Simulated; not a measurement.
# La6SbO6, PBE: a self-consistent calculation at fixed positions

Program: an electronic-structure code (development build), plane waves with its own PAW datasets. The cell is a crystal's, with a point defect. It was generated, and needn't be a real material.

## Input

Lengths are in Å, energies in eV and positions fractional. Keys for the starting density, mixing and convergence are left out.

```yaml
crystal:
  lattice:
    - [-0.039938, 4.27385, -0.038546]
    - [7.190821, -2.204328, 0.089735]
    - [-1.195278, 2.248745, -11.053818]
  atoms:
    - { symbol: La, position: [0.601502, 0.807871, 0.543579] }
    - { symbol: La, position: [0.336211, 0.185321, 0.444031] }
    - { symbol: La, position: [0.608444, 0.341905, 0.108916] }
    - { symbol: La, position: [0.352292, 0.641944, 0.888818] }
    - { symbol: La, position: [0.18558, 0.117467, 0.784561] }
    - { symbol: La, position: [0.891779, 0.899452, 0.204319] }
    - { symbol: Sb, position: [0.14324, 0.556575, 0.312265] }
    - { symbol: O, position: [0.20998, 0.961089, 0.59242] }
    - { symbol: O, position: [0.793334, 0.023254, 0.415362] }
    - { symbol: O, position: [0.430606, 0.097255, 0.204045] }
    - { symbol: O, position: [0.553581, 0.925966, 0.810432] }
    - { symbol: O, position: [0.160498, 0.308618, 0.001198] }
    - { symbol: O, position: [0.816786, 0.671724, 0.010121] }
kpoints:
  mp_grid: { grid: [5, 3, 2], shift: [0.0, 0.5, 0.0] }
magnetization:
  spin_polarized: false
scf:
  occupations: { method: fermi_dirac }
  lower_state_search: "off"
hamiltonian:
  pseudopotentials: { kind: paw }
  xc: pbe
basis:
  ecutwfc: 420
```

## Result

- Free energy: -47409.1418 eV per cell, -3646.8571 eV per atom (its zero depends on the PAW datasets)
- Energy extrapolated to zero smearing: -47409.0343 eV per cell
- Valence electrons: 117
- k-points at the start of the run: 16
- Spin: not polarised

Electrons near each atom are the smooth valence density's integral over a sphere (radii in Å: La 1.40, Sb 1.40, O 0.95). The spheres may overlap, only waves up to 11 Å⁻¹ are summed, and the values aren't ionic charges.

| Atom | Electrons |
|---|---|
| La 1 | 8.29 |
| La 2 | 8.18 |
| La 3 | 8.32 |
| La 4 | 8.17 |
| La 5 | 8.18 |
| La 6 | 8.19 |
| Sb 7 | 13.15 |
| O 8 | 5.71 |
| O 9 | 5.72 |
| O 10 | 5.69 |
| O 11 | 5.59 |
| O 12 | 5.59 |
| O 13 | 5.57 |

Long-wave Fourier components of the smooth valence density, as its integral over the cell times exp(-iG·r), in electrons:

| h k l | d, Å | Re | Im |
|---|---|---|---|
| 0 0 1 | 11.021 | 1.53 | -14.1 |
| 0 1 0 | 7.122 | 13.3 | 3.08 |
| 0 1 -1 | 6.324 | -11.4 | -13.9 |
| 0 1 1 | 5.690 | -21.1 | 7.53 |
| 0 0 2 | 5.511 | 0.15 | 8.62 |
| 0 1 -2 | 4.624 | -2.27 | 6.48 |
| 0 1 2 | 4.134 | -8.54 | -7.85 |
| 1 -1 1 | 4.079 | -1.64 | 1.77 |
| 1 0 0 | 4.018 | -4.23 | -13.0 |
| 1 -1 0 | 4.005 | 5.59 | 3.48 |
| 1 0 1 | 3.995 | 5.18 | -4.17 |
| 0 0 3 | 3.674 | -6.43 | 2.39 |
| 1 -1 2 | 3.668 | -10.2 | -7.07 |
| 1 0 -1 | 3.587 | -4.96 | 11.3 |

This state isn't known to be the ground state.
